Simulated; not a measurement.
# Fe, a composed functional: a self-consistent calculation at fixed positions

Program: an electronic-structure code (development build), plane waves with its own PAW datasets. The system is an isolated atom, molecule or cluster in a periodic box.

## Input

Lengths are in Å, energies in eV and positions fractional. Keys for the starting density, mixing and convergence are left out.

```yaml
crystal:
  lattice:
    - [10.786105, 0.0, 0.0]
    - [0.0, 10.786105, 0.0]
    - [0.0, 0.0, 10.786105]
  atoms:
    - { symbol: Fe, position: [0.5, 0.5, 0.5], spin: 4.0 }
kpoints:
  mp_grid: { grid: [1, 1, 1], shift: [0.0, 0.0, 0.0] }
magnetization:
  spin_polarized: true
scf:
  occupations: { method: fermi_dirac }
hamiltonian:
  pseudopotentials: { kind: paw }
  xc: { exchange: r2scan, correlation: pbesol }
basis:
  ecutwfc: 500
```

## Result

- Free energy: -4485.1663 eV per cell, -4485.1663 eV per atom (its zero depends on the PAW datasets)
- Energy extrapolated to zero smearing: -4485.1646 eV per cell
- Valence electrons: 16
- k-points at the start of the run: 1 (the crystal's symmetry wasn't imposed)
- Spin: collinear
- Total spin moment of the cell: about 4.0 μB

Electrons near each atom are the smooth valence density's integral over a sphere (radii in Å: Fe 1.40). The spheres may overlap, only waves up to 11 Å⁻¹ are summed, and the values aren't ionic charges. The spin moments are the program's own, from other spheres that don't overlap.

| Atom | Electrons | Spin moment, μB |
|---|---|---|
| Fe 1 | 14.70 | 4.00 |

Long-wave Fourier components of the smooth valence density, as its integral over the cell times exp(-iG·r), in electrons:

| h k l | d, Å | Re | Im |
|---|---|---|---|
| 0 0 1 | 10.786 | -15.4 | 0.00 |
| 0 1 0 | 10.786 | -15.5 | 0.00 |
| 1 0 0 | 10.786 | -15.4 | 0.00 |
| 0 1 1 | 7.627 | 15.0 | 0.00 |
| 0 1 -1 | 7.627 | 15.0 | 0.00 |
| 1 0 1 | 7.627 | 14.9 | 0.00 |
| 1 0 -1 | 7.627 | 14.9 | 0.00 |
| 1 1 0 | 7.627 | 15.0 | 0.00 |
| 1 -1 0 | 7.627 | 15.0 | 0.00 |
| 1 1 1 | 6.227 | -14.5 | 0.00 |
| 1 1 -1 | 6.227 | -14.5 | 0.00 |
| 1 -1 1 | 6.227 | -14.5 | 0.00 |
| 1 -1 -1 | 6.227 | -14.5 | 0.00 |
| 0 0 2 | 5.393 | 14.0 | 0.00 |

This state isn't known to be the ground state.
